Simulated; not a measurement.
# Dy4Pd2Si6, a composed functional: a self-consistent calculation at fixed positions

Program: an electronic-structure code (development build), plane waves with its own PAW datasets. The cell is a known structure type with other elements put in, then strained and with its atoms displaced. It was generated, and needn't be a real material.

## Input

Lengths are in Å, energies in eV and positions fractional. Keys for the starting density, mixing and convergence are left out.

```yaml
crystal:
  lattice:
    - [4.057166, 7.137376, 0.097673]
    - [-4.102272, 7.163418, 0.125623]
    - [-0.014645, 0.06755, 4.231999]
  atoms:
    - { symbol: Dy, position: [0.505296, 0.500974, 0.982281] }
    - { symbol: Dy, position: [0.50639, 0.988415, 0.00293] }
    - { symbol: Dy, position: [0.991936, 0.502484, 0.998737] }
    - { symbol: Pd, position: [0.331163, 0.334306, 0.507539] }
    - { symbol: Pd, position: [0.664847, 0.647291, 0.517397] }
    - { symbol: Si, position: [0.160676, 0.168366, 0.501175] }
    - { symbol: Si, position: [0.841921, 0.321146, 0.491051] }
    - { symbol: Si, position: [0.669016, 0.154773, 0.514209] }
    - { symbol: Si, position: [0.846787, 0.826939, 0.531897] }
    - { symbol: Si, position: [0.17868, 0.660791, 0.505834] }
    - { symbol: Si, position: [0.319664, 0.837858, 0.47084] }
    - { symbol: Dy, position: [0.017787, 0.989361, 0.996376] }
kpoints:
  mp_grid: { grid: [3, 3, 4], shift: [0.5, 0.5, 0.0] }
magnetization:
  spin_polarized: false
scf:
  occupations: { method: gaussian, width: 0.0172 }
  lower_state_search: "off"
hamiltonian:
  pseudopotentials: { kind: paw }
  xc: { exchange: { rpw86: 0.89, pbe: 0.11 }, correlation: lda }
basis:
  ecutwfc: 420
```

## Result

- Free energy: -61047.1355 eV per cell, -5087.2613 eV per atom (its zero depends on the PAW datasets)
- Energy extrapolated to zero smearing: -61047.1231 eV per cell
- Valence electrons: 140
- k-points at the start of the run: 19
- Spin: not polarised

Electrons near each atom are the smooth valence density's integral over a sphere (radii in Å: Dy 1.40, Pd 1.40, Si 1.40). The spheres may overlap, only waves up to 11 Å⁻¹ are summed, and the values aren't ionic charges.

| Atom | Electrons |
|---|---|
| Dy 1 | 17.88 |
| Dy 2 | 17.86 |
| Dy 3 | 17.87 |
| Pd 4 | 17.60 |
| Pd 5 | 17.57 |
| Si 6 | 3.70 |
| Si 7 | 3.74 |
| Si 8 | 3.61 |
| Si 9 | 3.59 |
| Si 10 | 3.75 |
| Si 11 | 3.71 |
| Dy 12 | 17.92 |

Long-wave Fourier components of the smooth valence density, as its integral over the cell times exp(-iG·r), in electrons:

| h k l | d, Å | Re | Im |
|---|---|---|---|
| 1 1 0 | 7.148 | -11.1 | -3.60 |
| 0 1 0 | 7.105 | -14.9 | 1.80 |
| 1 0 0 | 7.067 | -12.8 | -0.38 |
| 0 0 1 | 4.230 | 19.8 | 4.38 |
| 1 2 0 | 4.126 | 23.8 | 3.46 |
| 2 1 0 | 4.104 | 23.9 | -0.94 |
| 1 -1 0 | 4.080 | 23.9 | -3.39 |
| 1 1 1 | 3.692 | 9.80 | -0.58 |
| 0 1 1 | 3.670 | 12.3 | 0.54 |
| 1 0 1 | 3.646 | 9.94 | -1.08 |
| 1 0 -1 | 3.614 | 12.5 | 2.31 |
| 0 1 -1 | 3.601 | 13.5 | 6.00 |
| 1 1 -1 | 3.591 | 9.72 | -2.36 |
| 2 2 0 | 3.574 | 35.4 | -2.90 |

A later search on this cell and these settings reached a state 2.2 meV per atom lower, so the state above isn't the ground state.
